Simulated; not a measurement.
# W, a composed functional: a self-consistent calculation at fixed positions

Program: an electronic-structure code (development build), plane waves with its own PAW datasets. The cell matches entry 9006496 of the Crystallography Open Database, at 1.012 times its volume per atom.

## Input

Lengths are in Å, energies in eV and positions fractional. Keys for the starting density, mixing and convergence are left out.

```yaml
crystal:
  lattice:
    - [-1.60227723, 1.60227723, 1.60227723]
    - [1.60227723, -1.60227723, 1.60227723]
    - [1.60227723, 1.60227723, -1.60227723]
  atoms:
    - { symbol: W, position: [0.0, 0.0, 0.0], spin: 1.0 }
kpoints:
  mp_grid: { grid: [5, 5, 5], shift: [0, 0, 0] }
magnetization:
  spin_polarized: true
scf:
  occupations: { method: fermi_dirac, width: 0.0165 }
hamiltonian:
  pseudopotentials: { kind: paw }
  xc:
    exchange: pbe
    correlation: pbe
    exx: { coeff: 0.317, omega: 0.327 }
basis:
  ecutwfc: 420
```

## Result

The hybrid ran on the mesh above. Its free energy and density were then corrected to a 8×8×8 mesh, by adding the change that a PBE run showed between the two meshes.

- Free energy: -10386.0159 eV per cell, -10386.0159 eV per atom (its zero depends on the PAW datasets)
- Valence electrons: 14
- k-points at the start of the run: 10
- Spin: collinear, with every site's spin moment under 0.01 μB

Electrons near each atom are the smooth valence density's integral over a sphere (radii in Å: W 1.40). The spheres may overlap, only waves up to 11 Å⁻¹ are summed, and the values aren't ionic charges.

| Atom | Electrons |
|---|---|
| W 1 | 12.54 |

Long-wave Fourier components of the smooth valence density, as its integral over the cell times exp(-iG·r), in electrons:

| h k l | d, Å | Re | Im |
|---|---|---|---|
| 0 0 1 | 2.266 | 4.84 | 0.00 |
| 0 1 0 | 2.266 | 4.84 | 0.00 |
| 0 1 -1 | 2.266 | 4.84 | 0.00 |
| 1 0 0 | 2.266 | 4.84 | 0.00 |
| 1 0 -1 | 2.266 | 4.84 | 0.00 |
| 1 -1 0 | 2.266 | 4.84 | 0.00 |
| 1 1 -1 | 1.602 | 2.18 | 0.00 |
| 1 -1 1 | 1.602 | 2.18 | 0.00 |
| 1 -1 -1 | 1.602 | 2.18 | 0.00 |
| 0 1 1 | 1.308 | 1.07 | 0.00 |
| 0 1 -2 | 1.308 | 1.07 | 0.00 |
| 0 2 -1 | 1.308 | 1.07 | 0.00 |
| 1 0 1 | 1.308 | 1.07 | 0.00 |
| 1 0 -2 | 1.308 | 1.07 | 0.00 |

This state isn't known to be the ground state.
